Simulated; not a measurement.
# Pd6As12, PBE: a self-consistent calculation at fixed positions

Program: an electronic-structure code (development build), plane waves with its own PAW datasets. The cell is a slab in vacuum. It was generated, and needn't be a real material.

## Input

Lengths are in Å, energies in eV and positions fractional. Keys for the starting density, mixing and convergence are left out.

```yaml
crystal:
  lattice:
    - [2.937784, 0.0, 0.0]
    - [0.072248, 8.144776, 0.0]
    - [0.0, 0.0, 24.818085]
  atoms:
    - { symbol: Pd, position: [0.987126, 0.842658, 0.054417] }
    - { symbol: Pd, position: [0.000657, 0.403261, 0.211772] }
    - { symbol: Pd, position: [0.960591, 0.989668, 0.375322] }
    - { symbol: Pd, position: [0.592394, 0.369984, 0.050276] }
    - { symbol: Pd, position: [0.513884, 0.896331, 0.214679] }
    - { symbol: Pd, position: [0.588041, 0.475328, 0.372897] }
    - { symbol: As, position: [0.02959, 0.137862, 0.088407] }
    - { symbol: As, position: [0.009893, 0.69651, 0.245659] }
    - { symbol: As, position: [0.024259, 0.285956, 0.417355] }
    - { symbol: As, position: [0.991361, 0.572572, 0.023622] }
    - { symbol: As, position: [0.066602, 0.101948, 0.185152] }
    - { symbol: As, position: [0.015209, 0.701215, 0.348431] }
    - { symbol: As, position: [0.476335, 0.78158, 0.132214] }
    - { symbol: As, position: [0.520407, 0.352026, 0.288834] }
    - { symbol: As, position: [0.427074, 0.936793, 0.446383] }
    - { symbol: As, position: [0.461574, 0.503043, 0.137076] }
    - { symbol: As, position: [0.425935, 0.045838, 0.294966] }
    - { symbol: As, position: [0.544766, 0.610055, 0.461059] }
kpoints:
  mp_grid: { grid: [6, 3, 1], shift: [0.5, 0.5, 0.0] }
magnetization:
  spin_polarized: false
scf:
  occupations: { method: fermi_dirac }
  lower_state_search: "off"
hamiltonian:
  pseudopotentials: { kind: paw }
  xc: pbe
basis:
  ecutwfc: 420
```

## Result

- Free energy: -100107.4052 eV per cell, -5561.5225 eV per atom (its zero depends on the PAW datasets)
- Energy extrapolated to zero smearing: -100107.3011 eV per cell
- Valence electrons: 288
- k-points at the start of the run: 9
- Spin: not polarised

Electrons near each atom are the smooth valence density's integral over a sphere (radii in Å: Pd 1.40, As 1.40). The spheres may overlap, only waves up to 11 Å⁻¹ are summed, and the values aren't ionic charges.

| Atom | Electrons |
|---|---|
| Pd 1 | 17.47 |
| Pd 2 | 17.66 |
| Pd 3 | 17.78 |
| Pd 4 | 17.76 |
| Pd 5 | 18.25 |
| Pd 6 | 17.96 |
| As 7 | 14.16 |
| As 8 | 14.41 |
| As 9 | 14.13 |
| As 10 | 14.47 |
| As 11 | 14.44 |
| As 12 | 14.27 |
| As 13 | 14.54 |
| As 14 | 14.32 |
| As 15 | 14.17 |
| As 16 | 14.36 |
| As 17 | 14.30 |
| As 18 | 13.86 |

Long-wave Fourier components of the smooth valence density, as the integral over the cell of the density times exp(-iG·r), in electrons:

| h k l | d, Å | Re | Im |
|---|---|---|---|
| 0 0 1 | 24.818 | 12.5 | -189 |
| 0 0 2 | 12.409 | -9.93 | -2.73 |
| 0 0 3 | 8.273 | 10.5 | -62.4 |
| 0 1 0 | 8.145 | -10.8 | 14.0 |
| 0 1 1 | 7.739 | -3.86 | -0.27 |
| 0 1 -1 | 7.739 | -13.6 | 0.83 |
| 0 1 2 | 6.809 | -11.1 | 6.79 |
| 0 1 -2 | 6.809 | -16.6 | 6.66 |
| 0 0 4 | 6.205 | -8.44 | 1.30 |
| 0 1 3 | 5.804 | -9.80 | -0.20 |
| 0 1 -3 | 5.804 | -13.8 | -10.5 |
| 0 0 5 | 4.964 | 27.9 | -42.7 |
| 0 1 4 | 4.936 | -12.0 | 13.0 |
| 0 1 -4 | 4.936 | -4.47 | 0.21 |

This state isn't known to be the ground state.
